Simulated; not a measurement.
# Cs2Br6Re, PBE: a self-consistent calculation at fixed positions

Program: an electronic-structure code (development build), plane waves with its own PAW datasets. The cell is a known structure type with other elements put in, at an estimated volume. It was generated, and needn't be a real material.

## Input

Lengths are in Å, energies in eV and positions fractional. Keys for the starting density, mixing and convergence are left out.

```yaml
crystal:
  lattice:
    - [0.0, 5.38295, 5.38295]
    - [5.38295, 0.0, 5.38295]
    - [5.38295, 5.38295, 0.0]
  atoms:
    - { symbol: Cs, position: [0.25, 0.25, 0.25] }
    - { symbol: Cs, position: [0.75, 0.75, 0.75] }
    - { symbol: Br, position: [0.7698, 0.2302, 0.2302] }
    - { symbol: Br, position: [0.2302, 0.7698, 0.2302] }
    - { symbol: Br, position: [0.2302, 0.7698, 0.7698] }
    - { symbol: Br, position: [0.7698, 0.2302, 0.7698] }
    - { symbol: Br, position: [0.2302, 0.2302, 0.7698] }
    - { symbol: Br, position: [0.7698, 0.7698, 0.2302] }
    - { symbol: Re, position: [0.0, 0.0, 0.0] }
kpoints:
  mp_grid: { grid: [3, 3, 3], shift: [0.0, 0.0, 0.0] }
magnetization:
  spin_polarized: false
scf:
  occupations: { method: fermi_dirac, width: 0.0601 }
  lower_state_search: "off"
hamiltonian:
  pseudopotentials: { kind: paw }
  xc: pbe
basis:
  ecutwfc: 420
```

## Result

- Free energy: -38917.3777 eV per cell, -4324.1531 eV per atom (its zero depends on the PAW datasets)
- Energy extrapolated to zero smearing: -38917.2997 eV per cell
- Valence electrons: 75
- k-points at the start of the run: 4
- Spin: not polarised

Electrons near each atom are the smooth valence density's integral over a sphere (radii in Å: Cs 1.40, Br 1.40, Re 1.40). The spheres may overlap, only waves up to 11 Å⁻¹ are summed, and the values aren't ionic charges.

| Atom | Electrons |
|---|---|
| Cs 1 | 6.68 |
| Cs 2 | 6.68 |
| Br 3 | 6.14 |
| Br 4 | 6.14 |
| Br 5 | 6.14 |
| Br 6 | 6.14 |
| Br 7 | 6.14 |
| Br 8 | 6.14 |
| Re 9 | 13.62 |

Long-wave Fourier components of the smooth valence density, as its integral over the cell times exp(-iG·r), in electrons:

| h k l | d, Å | Re | Im |
|---|---|---|---|
| 0 0 1 | 6.216 | 17.0 | 0.00 |
| 0 1 0 | 6.216 | 17.0 | 0.00 |
| 1 0 0 | 6.216 | 17.0 | 0.00 |
| 1 1 1 | 6.216 | 17.0 | 0.00 |
| 0 1 1 | 5.383 | 10.9 | 0.00 |
| 1 0 1 | 5.383 | 10.9 | 0.00 |
| 1 1 0 | 5.383 | 10.9 | 0.00 |
| 1 2 1 | 3.806 | 11.1 | 0.00 |
| 2 1 1 | 3.806 | 11.1 | 0.00 |
| 0 1 -1 | 3.806 | 11.1 | 0.00 |
| 1 0 -1 | 3.806 | 11.1 | 0.00 |
| 1 1 2 | 3.806 | 11.1 | 0.00 |
| 1 -1 0 | 3.806 | 11.1 | 0.00 |
| 0 1 2 | 3.246 | 8.01 | 0.00 |

This state isn't known to be the ground state.
